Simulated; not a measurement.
# CdIn2Te4, a composed functional: a self-consistent calculation at fixed positions

Program: an electronic-structure code (development build), plane waves with its own PAW datasets. The cell is strained, with displaced atoms. It was generated, and needn't be a real material.

## Input

Lengths are in Å, energies in eV and positions fractional. Keys for the starting density, mixing and convergence are left out.

```yaml
crystal:
  lattice:
    - [0.121244, 6.178584, -0.086398]
    - [6.073291, 0.121244, -0.017105]
    - [3.11436, 3.236249, -6.26028]
  atoms:
    - { symbol: Cd, position: [0.962611, 0.964752, 0.026192] }
    - { symbol: In, position: [0.455499, 0.427004, 0.027322] }
    - { symbol: In, position: [0.807714, 0.247072, 0.485576] }
    - { symbol: Te, position: [0.414166, 0.385581, 0.709463] }
    - { symbol: Te, position: [0.570921, 0.127962, 0.223348] }
    - { symbol: Te, position: [0.834706, 0.890931, 0.739545] }
    - { symbol: Te, position: [0.094594, 0.598656, 0.259916] }
kpoints:
  mp_grid: { grid: [4, 4, 3], shift: [0.0, 0.0, 0.5] }
magnetization:
  spin_polarized: false
scf:
  occupations: { method: fermi_dirac }
  lower_state_search: "off"
hamiltonian:
  pseudopotentials: { kind: paw }
  xc: { exchange: { slater: 0.57, pbe: 0.43 }, correlation: lyp }
basis:
  ecutwfc: 420
```

## Result

- Free energy: -46522.5475 eV per cell, -6646.0782 eV per atom (its zero depends on the PAW datasets)
- Energy extrapolated to zero smearing: -46522.5469 eV per cell
- Valence electrons: 110
- k-points at the start of the run: 26
- Spin: not polarised

Electrons near each atom are the smooth valence density's integral over a sphere (radii in Å: Cd 1.40, In 1.40, Te 1.40). The spheres may overlap, only waves up to 11 Å⁻¹ are summed, and the values aren't ionic charges.

| Atom | Electrons |
|---|---|
| Cd 1 | 18.83 |
| In 2 | 12.00 |
| In 3 | 12.10 |
| Te 4 | 14.21 |
| Te 5 | 14.54 |
| Te 6 | 14.38 |
| Te 7 | 14.47 |

Long-wave Fourier components of the smooth valence density, as its integral over the cell times exp(-iG·r), in electrons:

| h k l | d, Å | Re | Im |
|---|---|---|---|
| 0 0 1 | 6.207 | 14.5 | -5.91 |
| 1 0 1 | 5.590 | -3.01 | -11.2 |
| 1 0 0 | 5.467 | 4.73 | 14.0 |
| 0 1 1 | 5.463 | 8.37 | 10.4 |
| 0 1 0 | 5.443 | 6.34 | -13.7 |
| 1 1 1 | 4.416 | 12.6 | 19.7 |
| 1 -1 0 | 4.245 | 16.3 | -0.47 |
| 1 1 2 | 3.638 | 46.0 | -36.7 |
| 1 1 0 | 3.559 | 22.3 | 50.6 |
| 1 -1 1 | 3.530 | 20.6 | 32.8 |
| 1 0 2 | 3.482 | 11.5 | 12.6 |
| 1 -1 -1 | 3.478 | 31.9 | -42.0 |
| 0 1 2 | 3.426 | 2.60 | -10.8 |
| 0 1 -1 | 3.411 | 11.9 | 6.51 |

This state isn't known to be the ground state.
